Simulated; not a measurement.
# TaFeN2, HSE06: a self-consistent calculation at fixed positions

Program: an electronic-structure code (development build), plane waves with its own PAW datasets. The cell is a known structure type with other elements put in, at an estimated volume. It was generated, and needn't be a real material.

## Input

Lengths are in Å, energies in eV and positions fractional. Keys for the starting density, mixing and convergence are left out.

```yaml
crystal:
  lattice:
    - [3.071521, 0.0, 0.0]
    - [-1.535761, 2.66002, 0.0]
    - [0.0, -1.773343, 5.693157]
  atoms:
    - { symbol: Ta, position: [0.5, 0.0, 0.5] }
    - { symbol: Fe, position: [0.0, 0.0, 0.0], spin: 4.0 }
    - { symbol: "N", position: [0.119, 0.238, 0.357] }
    - { symbol: "N", position: [0.881, 0.762, 0.643] }
kpoints:
  mp_grid: { grid: [4, 4, 2], shift: [0, 0, 0] }
magnetization:
  spin_polarized: true
scf:
  occupations: { method: fermi_dirac }
hamiltonian:
  pseudopotentials: { kind: paw }
  xc: hse06
basis:
  ecutwfc: 420
```

## Result

The hybrid ran on the mesh above. Its free energy and density were then corrected to a 7×7×3 mesh, by adding the change that a PBE run showed between the two meshes.

- Free energy: -15180.2614 eV per cell, -3795.0653 eV per atom (its zero depends on the PAW datasets)
- Valence electrons: 39
- Spin: collinear
- Total spin moment of the cell: about 3.0 μB

Electrons near each atom are the smooth valence density's integral over a sphere (radii in Å: Ta 1.40, Fe 1.40, N 1.02). The spheres may overlap, only waves up to 11 Å⁻¹ are summed, and the values aren't ionic charges. The spin moments are the program's own, from other spheres that don't overlap.

| Atom | Electrons | Spin moment, μB |
|---|---|---|
| Ta 1 | 12.57 | -0.03 |
| Fe 2 | 15.33 | 3.04 |
| N 3 | 5.39 | 0.00 |
| N 4 | 5.39 | 0.00 |

Long-wave Fourier components of the smooth valence density, as its integral over the cell times exp(-iG·r), in electrons:

| h k l | d, Å | Re | Im |
|---|---|---|---|
| 0 0 1 | 5.693 | -1.75 | 0.00 |
| 0 0 2 | 2.847 | 15.7 | 0.00 |
| 0 1 -1 | 2.628 | 9.54 | 0.00 |
| 1 0 0 | 2.628 | 9.54 | 0.00 |
| 1 -1 0 | 2.628 | 9.58 | 0.00 |
| 1 0 -1 | 2.540 | 15.8 | 0.00 |
| 1 -1 1 | 2.540 | 15.9 | 0.00 |
| 0 1 0 | 2.540 | 15.8 | 0.00 |
| 1 0 1 | 2.258 | 8.51 | 0.00 |
| 1 -1 -1 | 2.258 | 8.55 | 0.00 |
| 0 1 -2 | 2.258 | 8.52 | 0.00 |
| 1 0 -2 | 2.099 | 1.07 | 0.00 |
| 1 -1 2 | 2.099 | 1.09 | 0.00 |
| 0 1 1 | 2.099 | 1.09 | 0.00 |

This state isn't known to be the ground state. A hybrid can settle in a wrong state on a partly filled d or f shell, so these values are doubtful.
